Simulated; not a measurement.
# NS2Cl6Sb, a composed functional: a self-consistent calculation at fixed positions

Program: an electronic-structure code (development build), plane waves with its own PAW datasets. The cell is strained, with displaced atoms. It was generated, and needn't be a real material.

## Input

Lengths are in Å, energies in eV and positions fractional. Keys for the starting density, mixing and convergence are left out.

```yaml
crystal:
  lattice:
    - [-0.042633, 0.045487, 6.691447]
    - [4.898372, -4.05992, 3.292029]
    - [4.974136, 4.098548, -3.348102]
  atoms:
    - { symbol: "N", position: [0.999068, 0.516056, 0.505952] }
    - { symbol: S, position: [0.150854, 0.341232, 0.673252] }
    - { symbol: S, position: [0.794196, 0.668967, 0.288271] }
    - { symbol: Cl, position: [0.284474, 0.717686, 0.270654] }
    - { symbol: Cl, position: [0.701216, 0.28876, 0.713639] }
    - { symbol: Sb, position: [0.010933, 0.00464, 0.990987] }
    - { symbol: Cl, position: [0.243599, 0.156238, 0.199485] }
    - { symbol: Cl, position: [0.240872, 0.839943, 0.788443] }
    - { symbol: Cl, position: [0.753489, 0.183551, 0.163947] }
    - { symbol: Cl, position: [0.744692, 0.831052, 0.804566] }
kpoints:
  mp_grid: { grid: [2, 2, 2], shift: [0, 0, 0] }
magnetization:
  spin_polarized: false
scf:
  occupations: { method: fermi_dirac }
hamiltonian:
  pseudopotentials: { kind: paw }
  xc:
    exchange: pbe
    correlation: pbe
    exx: [{ coeff: 0.217, omega: 0.722 }, { coeff: 0.083 }]
basis:
  ecutwfc: 420
```

## Result

The hybrid ran on the mesh above. Its free energy and density were then corrected to a 4×3×3 mesh, by adding the change that a PBE run showed between the two meshes.

- Free energy: -15158.6436 eV per cell, -1515.8644 eV per atom (its zero depends on the PAW datasets)
- Valence electrons: 74
- k-points at the start of the run: 8
- Spin: not polarised

Electrons near each atom are the smooth valence density's integral over a sphere (radii in Å: N 1.02, S 1.32, Cl 1.28, Sb 1.40). The spheres may overlap, only waves up to 11 Å⁻¹ are summed, and the values aren't ionic charges.

| Atom | Electrons |
|---|---|
| N 1 | 5.47 |
| S 2 | 6.13 |
| S 3 | 5.63 |
| Cl 4 | 6.25 |
| Cl 5 | 6.25 |
| Sb 6 | 13.26 |
| Cl 7 | 6.29 |
| Cl 8 | 6.17 |
| Cl 9 | 6.21 |
| Cl 10 | 6.19 |

Long-wave Fourier components of the smooth valence density, as its integral over the cell times exp(-iG·r), in electrons:

| h k l | d, Å | Re | Im |
|---|---|---|---|
| 0 0 1 | 6.334 | 11.2 | 0.93 |
| 0 1 0 | 6.284 | 12.6 | 0.19 |
| 1 0 -1 | 5.570 | 10.7 | -0.28 |
| 1 1 0 | 5.508 | 11.0 | -3.00 |
| 1 0 0 | 5.218 | 17.6 | -0.08 |
| 1 1 -1 | 5.152 | 20.0 | -1.54 |
| 0 1 1 | 4.936 | 20.9 | 0.05 |
| 0 1 -1 | 4.102 | 19.8 | -1.57 |
| 1 -1 -1 | 3.594 | 14.2 | 0.29 |
| 1 0 -2 | 3.590 | 13.4 | 0.53 |
| 1 1 1 | 3.578 | 13.0 | -0.38 |
| 1 2 0 | 3.539 | 14.6 | -3.38 |
| 2 1 -1 | 3.345 | 10.5 | -0.54 |
| 1 0 1 | 3.314 | 2.10 | 1.39 |

This state isn't known to be the ground state.
